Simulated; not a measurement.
# TeOH2S3, a composed functional: a self-consistent calculation at fixed positions

Program: an electronic-structure code (development build), plane waves with its own PAW datasets. The system is an isolated atom, molecule or cluster in a periodic box.

## Input

Lengths are in Å, energies in eV and positions fractional. Keys for the starting density, mixing and convergence are left out.

```yaml
crystal:
  lattice:
    - [15.056632, 0.0, 0.0]
    - [0.0, 15.056632, 0.0]
    - [0.0, 0.0, 15.056632]
  atoms:
    - { symbol: Te, position: [0.5, 0.5, 0.5] }
    - { symbol: O, position: [0.624370561, 0.5, 0.5] }
    - { symbol: H, position: [0.663024623, 0.5, 0.55153875] }
    - { symbol: H, position: [0.663024623, 0.5, 0.44846125] }
    - { symbol: S, position: [0.5, 0.648527686, 0.5] }
    - { symbol: S, position: [0.351472314, 0.5, 0.5] }
    - { symbol: S, position: [0.5, 0.351472314, 0.5] }
kpoints:
  mp_grid: { grid: [1, 1, 1], shift: [0, 0, 0] }
magnetization:
  spin_polarized: false
scf:
  occupations: { method: cold, width: 0.1075 }
hamiltonian:
  pseudopotentials: { kind: paw }
  xc: { preset: r2scan0, exx: 0.206 }
basis:
  ecutwfc: 500
```

## Result

- Free energy: -10304.5915 eV per cell, -1472.0845 eV per atom (its zero depends on the PAW datasets)
- Valence electrons: 42
- k-points at the start of the run: 1
- Spin: not polarised

Electrons near each atom are the smooth valence density's integral over a sphere (radii in Å: Te 1.40, O 0.95, H 0.66, S 1.32). The spheres may overlap, only waves up to 11 Å⁻¹ are summed, and the values aren't ionic charges.

| Atom | Electrons |
|---|---|
| Te 1 | 14.73 |
| O 2 | 6.18 |
| H 3 | 1.01 |
| H 4 | 1.01 |
| S 5 | 5.27 |
| S 6 | 5.30 |
| S 7 | 5.27 |

Long-wave Fourier components of the smooth valence density, as its integral over the cell times exp(-iG·r), in electrons:

| h k l | d, Å | Re | Im |
|---|---|---|---|
| 0 0 1 | 15.057 | -40.8 | 0.00 |
| 0 1 0 | 15.057 | -35.9 | 0.00 |
| 1 0 0 | 15.057 | -35.9 | 0.61 |
| 0 1 1 | 10.647 | 34.9 | 0.00 |
| 0 1 -1 | 10.647 | 34.9 | 0.00 |
| 1 0 1 | 10.647 | 34.9 | -0.67 |
| 1 0 -1 | 10.647 | 34.9 | -0.67 |
| 1 1 0 | 10.647 | 30.3 | -0.65 |
| 1 -1 0 | 10.647 | 30.3 | -0.65 |
| 1 1 1 | 8.693 | -29.4 | 0.70 |
| 1 1 -1 | 8.693 | -29.4 | 0.70 |
| 1 -1 1 | 8.693 | -29.4 | 0.70 |
| 1 -1 -1 | 8.693 | -29.4 | 0.70 |
| 0 0 2 | 7.528 | 37.4 | 0.00 |

This state isn't known to be the ground state.
